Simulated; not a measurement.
# Pd3Sc, a composed functional: a self-consistent calculation at fixed positions

Program: an electronic-structure code (development build), plane waves with its own PAW datasets. The cell is a known structure type with other elements put in, at an estimated volume. It was generated, and needn't be a real material.

## Input

Lengths are in Å, energies in eV and positions fractional. Keys for the starting density, mixing and convergence are left out.

```yaml
crystal:
  lattice:
    - [3.96881, 0.0, 0.0]
    - [0.0, 3.96881, 0.0]
    - [0.0, 0.0, 3.96881]
  atoms:
    - { symbol: Pd, position: [0.0, 0.5, 0.5] }
    - { symbol: Pd, position: [0.5, 0.0, 0.5] }
    - { symbol: Pd, position: [0.5, 0.5, 0.0] }
    - { symbol: Sc, position: [0.0, 0.0, 0.0] }
kpoints:
  mp_grid: { grid: [5, 5, 5], shift: [0.5, 0.5, 0.5] }
magnetization:
  spin_polarized: false
scf:
  occupations: { method: fermi_dirac }
  lower_state_search: "off"
hamiltonian:
  pseudopotentials: { kind: paw }
  xc: { exchange: r2scan, correlation: pbesol }
basis:
  ecutwfc: 500
```

## Result

- Free energy: -23129.5083 eV per cell, -5782.3771 eV per atom (its zero depends on the PAW datasets)
- Energy extrapolated to zero smearing: -23129.4752 eV per cell
- Valence electrons: 65
- k-points at the start of the run: 10
- Spin: not polarised

Electrons near each atom are the smooth valence density's integral over a sphere (radii in Å: Pd 1.40, Sc 1.40). The spheres may overlap, only waves up to 11 Å⁻¹ are summed, and the values aren't ionic charges.

| Atom | Electrons |
|---|---|
| Pd 1 | 17.47 |
| Pd 2 | 17.47 |
| Pd 3 | 17.47 |
| Sc 4 | 9.64 |

Long-wave Fourier components of the smooth valence density, as its integral over the cell times exp(-iG·r), in electrons:

| h k l | d, Å | Re | Im |
|---|---|---|---|
| 0 0 1 | 3.969 | -6.29 | 0.00 |
| 0 1 0 | 3.969 | -6.29 | 0.00 |
| 1 0 0 | 3.969 | -6.29 | 0.00 |
| 0 1 1 | 2.806 | -5.16 | 0.00 |
| 0 1 -1 | 2.806 | -5.16 | 0.00 |
| 1 0 1 | 2.806 | -5.16 | 0.00 |
| 1 0 -1 | 2.806 | -5.16 | 0.00 |
| 1 1 0 | 2.806 | -5.16 | 0.00 |
| 1 -1 0 | 2.806 | -5.16 | 0.00 |
| 1 1 1 | 2.291 | 31.6 | 0.00 |
| 1 1 -1 | 2.291 | 31.6 | 0.00 |
| 1 -1 1 | 2.291 | 31.6 | 0.00 |
| 1 -1 -1 | 2.291 | 31.6 | 0.00 |
| 0 0 2 | 1.984 | 26.0 | 0.00 |

This state isn't known to be the ground state.
